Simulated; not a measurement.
# SnZr2Sb3, PBE with spin-orbit coupling: a self-consistent calculation at fixed positions

Program: an electronic-structure code (development build), plane waves with its own PAW datasets. The cell is a known structure type with other elements put in, then strained and with its atoms displaced. It was generated, and needn't be a real material.

## Input

Lengths are in Å, energies in eV and positions fractional. Keys for the starting density, mixing and convergence are left out.

```yaml
crystal:
  lattice:
    - [4.136096, -0.052118, 0.135339]
    - [-0.052118, 4.093841, -0.153854]
    - [0.298715, -0.339581, 8.749188]
  atoms:
    - { symbol: Sn, position: [0.005912, 0.020285, 0.006363] }
    - { symbol: Zr, position: [0.009716, 0.498298, 0.726839] }
    - { symbol: Zr, position: [0.51728, 0.018025, 0.263606] }
    - { symbol: Sb, position: [0.487782, 0.500306, 0.992712] }
    - { symbol: Sb, position: [0.957801, 0.521052, 0.394242] }
    - { symbol: Sb, position: [0.484475, 0.997652, 0.613996] }
kpoints:
  mp_grid: { grid: [4, 5, 2], shift: [0.0, 0.0, 0.0] }
magnetization:
  noncollinear: true
  spin_orbit: true
scf:
  occupations: { method: gaussian, width: 0.1391 }
hamiltonian:
  pseudopotentials: { kind: paw_fr }
  xc: pbe
basis:
  ecutwfc: 420
```

## Result

- Free energy: -33859.0533 eV per cell, -5643.1755 eV per atom (its zero depends on the PAW datasets)
- Energy extrapolated to zero smearing: -33859.0390 eV per cell
- Valence electrons: 83
- k-points at the start of the run: 22
- Spin: spinor wavefunctions, with every site's spin moment under 0.01 μB

Electrons near each atom are the smooth valence density's integral over a sphere (radii in Å: Sn 1.40, Zr 1.40, Sb 1.40). The spheres may overlap, only waves up to 11 Å⁻¹ are summed, and the values aren't ionic charges.

| Atom | Electrons |
|---|---|
| Sn 1 | 12.42 |
| Zr 2 | 9.96 |
| Zr 3 | 9.95 |
| Sb 4 | 13.26 |
| Sb 5 | 13.16 |
| Sb 6 | 13.18 |

Long-wave Fourier components of the smooth valence density, as its integral over the cell times exp(-iG·r), in electrons:

| h k l | d, Å | Re | Im |
|---|---|---|---|
| 0 0 1 | 8.716 | 2.84 | 0.59 |
| 0 0 2 | 4.358 | 9.97 | -1.00 |
| 1 0 0 | 4.128 | -1.06 | 1.01 |
| 0 1 0 | 4.084 | -0.83 | -0.61 |
| 1 0 1 | 3.829 | 2.39 | -1.85 |
| 0 1 -1 | 3.810 | -0.08 | -0.08 |
| 1 0 -1 | 3.640 | -4.86 | -2.98 |
| 0 1 1 | 3.596 | -0.19 | -4.19 |
| 1 0 2 | 3.100 | -3.13 | 12.4 |
| 0 1 -2 | 3.098 | -0.82 | 16.5 |
| 1 -1 0 | 2.935 | -11.5 | -2.27 |
| 0 0 3 | 2.905 | 28.4 | -0.07 |
| 1 0 -2 | 2.904 | 3.46 | -13.5 |
| 0 1 2 | 2.874 | -2.72 | -15.6 |

This state isn't known to be the ground state.
